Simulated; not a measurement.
# CBrH3, PBE: a self-consistent calculation at fixed positions

Program: an electronic-structure code (development build), plane waves with its own PAW datasets. The system is an isolated atom, molecule or cluster in a periodic box.

## Input

Lengths are in Å, energies in eV and positions fractional. Keys for the starting density, mixing and convergence are left out.

```yaml
crystal:
  lattice:
    - [9.517707, 0.0, 0.0]
    - [0.0, 10.211034, 0.0]
    - [0.0, 0.0, 9.597736]
  atoms:
    - { symbol: C, position: [0.516319116, 0.54110065, 0.532773374] }
    - { symbol: Br, position: [0.589520823, 0.382607754, 0.576416654] }
    - { symbol: H, position: [0.410479177, 0.553883874, 0.592943497] }
    - { symbol: H, position: [0.472891025, 0.547326945, 0.407056503] }
    - { symbol: H, position: [0.57009444, 0.617392246, 0.534190261] }
kpoints:
  mp_grid: { grid: [1, 1, 1], shift: [0.0, 0.0, 0.0] }
magnetization:
  spin_polarized: false
scf:
  occupations: { method: fermi_dirac }
  lower_state_search: "off"
hamiltonian:
  pseudopotentials: { kind: paw }
  xc: pbe
basis:
  ecutwfc: 420
```

## Result

- Free energy: -3081.1809 eV per cell, -616.2362 eV per atom (its zero depends on the PAW datasets)
- Energy extrapolated to zero smearing: -3081.1809 eV per cell
- Valence electrons: 14
- k-points at the start of the run: 1
- Spin: not polarised

Electrons near each atom are the smooth valence density's integral over a sphere (radii in Å: C 1.06, Br 1.40, H 0.66). The spheres may overlap, only waves up to 11 Å⁻¹ are summed, and the values aren't ionic charges.

| Atom | Electrons |
|---|---|
| C 1 | 4.47 |
| Br 2 | 6.33 |
| H 3 | 0.79 |
| H 4 | 0.69 |
| H 5 | 1.10 |

Long-wave Fourier components of the smooth valence density, as its integral over the cell times exp(-iG·r), in electrons:

| h k l | d, Å | Re | Im |
|---|---|---|---|
| 0 1 0 | 10.211 | -11.0 | -2.27 |
| 0 0 1 | 9.598 | -11.9 | 3.95 |
| 1 0 0 | 9.518 | -11.8 | 3.58 |
| 0 1 1 | 6.993 | 10.9 | -1.27 |
| 0 1 -1 | 6.993 | 7.90 | 4.55 |
| 1 1 0 | 6.962 | 11.3 | -0.99 |
| 1 -1 0 | 6.962 | 7.36 | -3.90 |
| 1 0 1 | 6.758 | 8.62 | -6.12 |
| 1 0 -1 | 6.758 | 11.5 | 0.15 |
| 1 1 1 | 5.636 | -9.77 | 4.24 |
| 1 1 -1 | 5.636 | -9.46 | -2.13 |
| 1 -1 1 | 5.636 | -4.34 | 4.49 |
| 1 -1 -1 | 5.636 | -8.60 | 1.59 |
| 0 2 0 | 5.106 | 4.79 | 1.76 |

This state isn't known to be the ground state.
